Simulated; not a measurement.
# BSb, r2SCAN: a self-consistent calculation at fixed positions

Program: an electronic-structure code (development build), plane waves with its own PAW datasets. The cell is a known structure type with other elements put in, at an estimated volume, with no exact symmetry. It was generated, and needn't be a real material.

## Input

Lengths are in Å, energies in eV and positions fractional. Keys for the starting density, mixing and convergence are left out.

```yaml
crystal:
  lattice:
    - [-0.09481141, 2.55134368, 2.61484798]
    - [2.56796335, 0.03769282, 2.48234477]
    - [2.68771947, 2.53859659, -0.0820633]
  atoms:
    - { symbol: B, position: [0.076547, 0.081889, 0.968794] }
    - { symbol: Sb, position: [0.186701, 0.351891, 0.198029] }
kpoints:
  mp_grid: { grid: [6, 6, 6], shift: [0.0, 0.0, 0.0] }
magnetization:
  spin_polarized: false
scf:
  occupations: { method: fermi_dirac }
  lower_state_search: "off"
hamiltonian:
  pseudopotentials: { kind: paw }
  xc: r2scan
basis:
  ecutwfc: 500
```

## Result

- Free energy: -6652.8910 eV per cell, -3326.4455 eV per atom (its zero depends on the PAW datasets)
- Energy extrapolated to zero smearing: -6652.8835 eV per cell
- Valence electrons: 18
- k-points at the start of the run: 112
- Spin: not polarised

Electrons near each atom are the smooth valence density's integral over a sphere (radii in Å: B 1.15, Sb 1.40). The spheres may overlap, only waves up to 11 Å⁻¹ are summed, and the values aren't ionic charges.

| Atom | Electrons |
|---|---|
| B 1 | 3.19 |
| Sb 2 | 13.60 |

Long-wave Fourier components of the smooth valence density, as the integral over the cell of the density times exp(-iG·r), in electrons:

| h k l | d, Å | Re | Im |
|---|---|---|---|
| 1 0 0 | 3.084 | 4.84 | -9.05 |
| 0 0 1 | 3.063 | 4.39 | -8.25 |
| 1 1 1 | 2.945 | 0.32 | 7.64 |
| 0 1 0 | 2.886 | -3.91 | -7.59 |
| 0 1 1 | 2.668 | -6.50 | 2.09 |
| 1 1 0 | 2.583 | -6.96 | 0.95 |
| 1 0 1 | 2.526 | -4.72 | -5.36 |
| 1 0 -1 | 1.936 | 6.02 | 0.14 |
| 1 1 2 | 1.844 | 4.99 | 1.90 |
| 1 -1 0 | 1.825 | 2.99 | 4.54 |
| 2 1 1 | 1.824 | 4.68 | 2.14 |
| 0 1 -1 | 1.788 | 3.09 | -4.33 |
| 1 2 1 | 1.785 | 4.24 | -2.78 |
| 0 1 2 | 1.635 | 0.02 | 4.40 |

This state isn't known to be the ground state.
